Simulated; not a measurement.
# Sr12O12, PBE +U: a self-consistent calculation at fixed positions

Program: an electronic-structure code (development build), plane waves with its own PAW datasets. The cell is a crystal's, with a point defect. It was generated, and needn't be a real material.

## Input

Lengths are in Å, energies in eV and positions fractional. Keys for the starting density, mixing and convergence are left out.

```yaml
crystal:
  lattice:
    - [0.0, 5.18249329, 5.18249329]
    - [5.18249329, 0.0, 5.18249329]
    - [7.77373993, 7.77373993, 0.0]
  atoms:
    - { symbol: Sr, position: [0.0, 0.0, 0.0] }
    - { symbol: Sr, position: [0.0, 0.0, 0.333333333] }
    - { symbol: Sr, position: [0.008297338, 0.008297338, 0.661135108] }
    - { symbol: Sr, position: [0.008297338, 0.491702662, 0.005531559] }
    - { symbol: Sr, position: [0.0, 0.5, 0.333333333] }
    - { symbol: Sr, position: [0.008297338, 0.491702662, 0.661135108] }
    - { symbol: Sr, position: [0.491702662, 0.008297338, 0.005531559] }
    - { symbol: Sr, position: [0.5, 0.0, 0.333333333] }
    - { symbol: Sr, position: [0.491702662, 0.008297338, 0.661135108] }
    - { symbol: Sr, position: [0.491702662, 0.491702662, 0.005531559] }
    - { symbol: Sr, position: [0.5, 0.5, 0.333333333] }
    - { symbol: Sr, position: [0.5, 0.5, 0.666666667] }
    - { symbol: O, position: [0.25, 0.25, 0.166666667] }
    - { symbol: O, position: [0.25, 0.25, 0.5] }
    - { symbol: O, position: [0.25, 0.25, 0.833333333] }
    - { symbol: O, position: [0.25, 0.75, 0.166666667] }
    - { symbol: O, position: [0.25, 0.75, 0.5] }
    - { symbol: O, position: [0.25, 0.75, 0.833333333] }
    - { symbol: O, position: [0.75, 0.25, 0.166666667] }
    - { symbol: O, position: [0.75, 0.25, 0.5] }
    - { symbol: O, position: [0.75, 0.25, 0.833333333] }
    - { symbol: O, position: [0.75, 0.75, 0.166666667] }
    - { symbol: O, position: [0.75, 0.75, 0.5] }
    - { symbol: O, position: [0.75, 0.75, 0.833333333], spin: 1.0 }
kpoints:
  mp_grid: { grid: [3, 3, 2], shift: [0.5, 0.5, 0.5] }
magnetization:
  spin_polarized: true
scf:
  occupations: { method: fermi_dirac }
hamiltonian:
  pseudopotentials: { kind: paw }
  xc: pbe
  hubbard:
    projectors: all-electron-ortho-atomic
    sites: [{ species: O, l: p, u_eff: 6.89 }]
basis:
  ecutwfc: 420
total_charge: 1
```

## Result

- Free energy: -49364.2178 eV per cell, -2056.8424 eV per atom (its zero depends on the PAW datasets)
- Energy extrapolated to zero smearing: -49364.2178 eV per cell
- Valence electrons: 191
- k-points at the start of the run: 6
- Spin: collinear
- Total spin moment of the cell: about 1.0 μB

Electrons near each atom are the smooth valence density's integral over a sphere (radii in Å: Sr 1.40, O 0.95). The spheres may overlap, only waves up to 11 Å⁻¹ are summed, and the values aren't ionic charges. The spin moments are the program's own, from other spheres that don't overlap.

| Atom | Electrons | Spin moment, μB |
|---|---|---|
| Sr 1 | 8.08 | 0.00 |
| Sr 2 | 8.08 | 0.00 |
| Sr 3 | 8.08 | 0.00 |
| Sr 4 | 8.08 | 0.00 |
| Sr 5 | 8.08 | 0.00 |
| Sr 6 | 8.08 | 0.00 |
| Sr 7 | 8.08 | 0.00 |
| Sr 8 | 8.08 | 0.00 |
| Sr 9 | 8.08 | 0.00 |
| Sr 10 | 8.08 | 0.00 |
| Sr 11 | 8.08 | 0.00 |
| Sr 12 | 8.08 | 0.00 |
| O 13 | 5.73 | 0.01 |
| O 14 | 5.73 | 0.01 |
| O 15 | 5.71 | 0.00 |
| O 16 | 5.71 | 0.00 |
| O 17 | 5.71 | 0.00 |
| O 18 | 5.71 | 0.00 |
| O 19 | 5.71 | 0.00 |
| O 20 | 5.71 | 0.00 |
| O 21 | 5.71 | 0.00 |
| O 22 | 5.71 | 0.00 |
| O 23 | 5.71 | 0.00 |
| O 24 | 5.46 | 0.90 |

Long-wave Fourier components of the smooth valence density, as its integral over the cell times exp(-iG·r), in electrons:

| h k l | d, Å | Re | Im |
|---|---|---|---|
| 0 0 1 | 8.976 | -0.93 | -1.61 |
| 1 1 1 | 6.347 | 1.12 | 1.94 |
| 0 1 0 | 5.984 | 0.00 | -2.74 |
| 1 0 0 | 5.984 | 0.00 | -2.74 |
| 0 1 1 | 5.984 | 1.14 | -0.66 |
| 1 0 1 | 5.984 | 1.14 | -0.66 |
| 1 1 0 | 5.183 | 0.42 | 0.00 |
| 1 1 2 | 5.183 | -1.24 | 2.14 |
| 0 0 2 | 4.488 | 1.30 | -2.25 |
| 0 1 -1 | 4.354 | -1.29 | -0.75 |
| 1 0 -1 | 4.354 | -1.29 | -0.75 |
| 0 1 2 | 4.354 | -0.19 | -0.11 |
| 1 0 2 | 4.354 | -0.19 | -0.11 |
| 1 -1 0 | 3.665 | -0.28 | 0.00 |

This state isn't known to be the ground state.
